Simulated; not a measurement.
# Si8Li4Ca4, PBE: a self-consistent calculation at fixed positions

Program: an electronic-structure code (development build), plane waves with its own PAW datasets. The cell is disordered. It was generated, and needn't be a real material.

## Input

Lengths are in Å, energies in eV and positions fractional. Keys for the starting density, mixing and convergence are left out.

```yaml
crystal:
  lattice:
    - [6.641566, 0.067396, 0.419152]
    - [-1.0485, 7.160391, 0.490125]
    - [-0.545397, -0.144819, 6.846293]
  atoms:
    - { symbol: Si, position: [0.658537, 0.547883, 0.022187] }
    - { symbol: Si, position: [0.146963, 0.203773, 0.096144] }
    - { symbol: Si, position: [0.13268, 0.178458, 0.741484] }
    - { symbol: Si, position: [0.131303, 0.760069, 0.688708] }
    - { symbol: Li, position: [0.520966, 0.200395, 0.746215] }
    - { symbol: Li, position: [0.04857, 0.616255, 0.033229] }
    - { symbol: Li, position: [0.331794, 0.495493, 0.815972] }
    - { symbol: Li, position: [0.531236, 0.212922, 0.134361] }
    - { symbol: Si, position: [0.862491, 0.311871, 0.907444] }
    - { symbol: Si, position: [0.826402, 0.958694, 0.689123] }
    - { symbol: Si, position: [0.074742, 0.045945, 0.420734] }
    - { symbol: Si, position: [0.799163, 0.244314, 0.409778] }
    - { symbol: Ca, position: [0.322611, 0.483685, 0.344629] }
    - { symbol: Ca, position: [0.466255, 0.915342, 0.450582] }
    - { symbol: Ca, position: [0.735612, 0.571241, 0.609005] }
    - { symbol: Ca, position: [0.805304, 0.922075, 0.108113] }
kpoints:
  mp_grid: { grid: [3, 3, 3], shift: [0.5, 0.0, 0.5] }
magnetization:
  spin_polarized: false
scf:
  occupations: { method: fermi_dirac }
  lower_state_search: "off"
hamiltonian:
  pseudopotentials: { kind: paw }
  xc: pbe
basis:
  ecutwfc: 420
```

## Result

- Free energy: -13170.3149 eV per cell, -823.1447 eV per atom (its zero depends on the PAW datasets)
- Energy extrapolated to zero smearing: -13170.1822 eV per cell
- Valence electrons: 84
- k-points at the start of the run: 14
- Spin: not polarised

Electrons near each atom are the smooth valence density's integral over a sphere (radii in Å: Si 1.40, Li 1.40, Ca 1.40). The spheres may overlap, only waves up to 11 Å⁻¹ are summed, and the values aren't ionic charges.

| Atom | Electrons |
|---|---|
| Si 1 | 3.21 |
| Si 2 | 3.39 |
| Si 3 | 3.39 |
| Si 4 | 3.12 |
| Li 5 | 2.77 |
| Li 6 | 2.77 |
| Li 7 | 2.84 |
| Li 8 | 2.95 |
| Si 9 | 3.37 |
| Si 10 | 3.37 |
| Si 11 | 3.46 |
| Si 12 | 3.14 |
| Ca 13 | 8.47 |
| Ca 14 | 8.59 |
| Ca 15 | 8.62 |
| Ca 16 | 8.59 |

Long-wave Fourier components of the smooth valence density, as its integral over the cell times exp(-iG·r), in electrons:

| h k l | d, Å | Re | Im |
|---|---|---|---|
| 0 1 0 | 7.180 | -0.04 | -0.15 |
| 0 0 1 | 6.858 | -7.22 | -1.83 |
| 1 0 0 | 6.598 | -2.38 | 7.24 |
| 1 -1 0 | 5.205 | 8.22 | 5.50 |
| 0 1 1 | 5.105 | -0.72 | -8.84 |
| 0 1 -1 | 4.825 | 1.40 | -0.27 |
| 1 0 -1 | 4.777 | 13.4 | 0.94 |
| 1 0 1 | 4.733 | 4.90 | 8.60 |
| 1 1 0 | 4.573 | -1.34 | 3.87 |
| 1 -1 -1 | 4.246 | -5.45 | 2.42 |
| 1 -1 1 | 4.053 | 15.1 | -0.32 |
| 1 1 1 | 3.857 | 8.89 | 10.7 |
| 1 1 -1 | 3.754 | -7.00 | 10.9 |
| 0 2 0 | 3.590 | 13.0 | 1.28 |

This state isn't known to be the ground state.
